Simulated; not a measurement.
# Er3Co9, PBE: a self-consistent calculation at fixed positions

Program: an electronic-structure code (development build), plane waves with its own PAW datasets. The cell is strained, with displaced atoms. It was generated, and needn't be a real material.

## Input

Lengths are in Å, energies in eV and positions fractional. Keys for the starting density, mixing and convergence are left out.

```yaml
crystal:
  lattice:
    - [2.530142, 4.417322, -0.01361]
    - [-2.534625, 4.419911, -0.002621]
    - [-2.550971, 1.458949, 8.148911]
  atoms:
    - { symbol: Er, position: [0.163616, 0.684283, 0.424048] }
    - { symbol: Er, position: [0.862741, 0.275821, 0.575543] }
    - { symbol: Co, position: [0.536131, 0.970462, 0.491301] }
    - { symbol: Co, position: [0.340439, 0.340621, 0.005082] }
    - { symbol: Co, position: [0.66519, 0.684158, 0.990719] }
    - { symbol: Co, position: [0.61184, 0.800296, 0.249928] }
    - { symbol: Co, position: [0.588237, 0.328563, 0.252197] }
    - { symbol: Co, position: [0.079606, 0.352247, 0.250278] }
    - { symbol: Co, position: [0.39681, 0.194304, 0.759192] }
    - { symbol: Co, position: [0.939761, 0.63432, 0.752764] }
    - { symbol: Co, position: [0.435578, 0.652113, 0.756639] }
    - { symbol: Er, position: [0.00412, 0.992675, 0.995923] }
kpoints:
  mp_grid: { grid: [4, 4, 3], shift: [0.0, 0.5, 0.5] }
magnetization:
  spin_polarized: false
scf:
  occupations: { method: fermi_dirac }
  lower_state_search: "off"
hamiltonian:
  pseudopotentials: { kind: paw }
  xc: pbe
basis:
  ecutwfc: 420
```

## Result

- Free energy: -82393.0788 eV per cell, -6866.0899 eV per atom (its zero depends on the PAW datasets)
- Energy extrapolated to zero smearing: -82391.9014 eV per cell
- Valence electrons: 219
- k-points at the start of the run: 24
- Spin: not polarised

Electrons near each atom are the smooth valence density's integral over a sphere (radii in Å: Er 1.40, Co 1.39). The spheres may overlap, only waves up to 11 Å⁻¹ are summed, and the values aren't ionic charges.

| Atom | Electrons |
|---|---|
| Er 1 | 20.15 |
| Er 2 | 20.12 |
| Co 3 | 16.69 |
| Co 4 | 16.69 |
| Co 5 | 16.68 |
| Co 6 | 16.78 |
| Co 7 | 16.77 |
| Co 8 | 16.76 |
| Co 9 | 16.77 |
| Co 10 | 16.82 |
| Co 11 | 16.76 |
| Er 12 | 20.01 |

Long-wave Fourier components of the smooth valence density, as its integral over the cell times exp(-iG·r), in electrons:

| h k l | d, Å | Re | Im |
|---|---|---|---|
| 0 0 1 | 8.146 | 1.89 | -0.03 |
| 1 1 0 | 4.351 | -16.1 | 3.68 |
| 0 1 1 | 4.328 | -7.27 | -0.07 |
| 1 0 0 | 4.319 | -13.6 | 2.35 |
| 1 1 1 | 4.150 | -1.54 | 2.16 |
| 1 0 -1 | 4.141 | -7.85 | -4.06 |
| 0 1 0 | 4.134 | -15.8 | 1.77 |
| 0 0 2 | 4.073 | -5.94 | 7.04 |
| 1 1 -1 | 3.587 | -2.35 | -1.04 |
| 0 1 2 | 3.572 | 7.20 | 3.19 |
| 1 0 1 | 3.557 | 2.85 | -1.32 |
| 1 0 -2 | 3.276 | 0.30 | 5.67 |
| 1 1 2 | 3.272 | 4.84 | -0.21 |
| 0 1 -1 | 3.265 | 3.01 | 0.79 |

This state isn't known to be the ground state.
